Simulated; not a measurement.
# Au2NbSi2, PBEsol: a self-consistent calculation at fixed positions

Program: an electronic-structure code (development build), plane waves with its own PAW datasets. The cell is a known structure type with other elements put in, then strained and with its atoms displaced. It was generated, and needn't be a real material.

## Input

Lengths are in Å, energies in eV and positions fractional. Keys for the starting density, mixing and convergence are left out.

```yaml
crystal:
  lattice:
    - [0.007372, 4.265777, -0.008851]
    - [4.015138, 0.007372, 0.014987]
    - [1.993226, 2.147223, -5.420504]
  atoms:
    - { symbol: Au, position: [0.690735, 0.245261, 0.468979] }
    - { symbol: Au, position: [0.230456, 0.717169, 0.495769] }
    - { symbol: Nb, position: [0.986929, 0.989077, 0.011647] }
    - { symbol: Si, position: [0.35815, 0.458921, 0.183557] }
    - { symbol: Si, position: [0.679513, 0.599804, 0.783628] }
kpoints:
  mp_grid: { grid: [5, 5, 4], shift: [0.0, 0.0, 0.5] }
magnetization:
  spin_polarized: false
scf:
  occupations: { method: gaussian, width: 0.034 }
  lower_state_search: "off"
hamiltonian:
  pseudopotentials: { kind: paw }
  xc: pbesol
basis:
  ecutwfc: 420
```

## Result

- Free energy: -31751.1204 eV per cell, -6350.2241 eV per atom (its zero depends on the PAW datasets)
- Energy extrapolated to zero smearing: -31751.1196 eV per cell
- Valence electrons: 59
- k-points at the start of the run: 50
- Spin: not polarised

Electrons near each atom are the smooth valence density's integral over a sphere (radii in Å: Au 1.40, Nb 1.40, Si 1.40). The spheres may overlap, only waves up to 11 Å⁻¹ are summed, and the values aren't ionic charges.

| Atom | Electrons |
|---|---|
| Au 1 | 17.92 |
| Au 2 | 18.04 |
| Nb 3 | 10.95 |
| Si 4 | 3.59 |
| Si 5 | 3.53 |

Long-wave Fourier components of the smooth valence density, as its integral over the cell times exp(-iG·r), in electrons:

| h k l | d, Å | Re | Im |
|---|---|---|---|
| 0 0 1 | 5.423 | -20.1 | -4.15 |
| 1 0 1 | 3.975 | 10.5 | 2.20 |
| 1 0 0 | 3.964 | 3.19 | 0.10 |
| 0 1 0 | 3.774 | 2.76 | 0.89 |
| 0 1 1 | 3.757 | 6.02 | 0.21 |
| 1 1 1 | 2.929 | -11.8 | -10.4 |
| 1 -1 0 | 2.918 | -14.0 | -2.70 |
| 1 0 2 | 2.764 | 0.23 | -3.25 |
| 1 0 -1 | 2.753 | 7.73 | 0.86 |
| 0 0 2 | 2.712 | 25.1 | 3.46 |
| 0 1 -1 | 2.696 | 9.51 | 0.87 |
| 0 1 2 | 2.677 | 7.96 | 0.11 |
| 1 1 0 | 2.580 | 24.4 | 8.04 |
| 1 -1 1 | 2.579 | 25.1 | 4.41 |

This state isn't known to be the ground state.
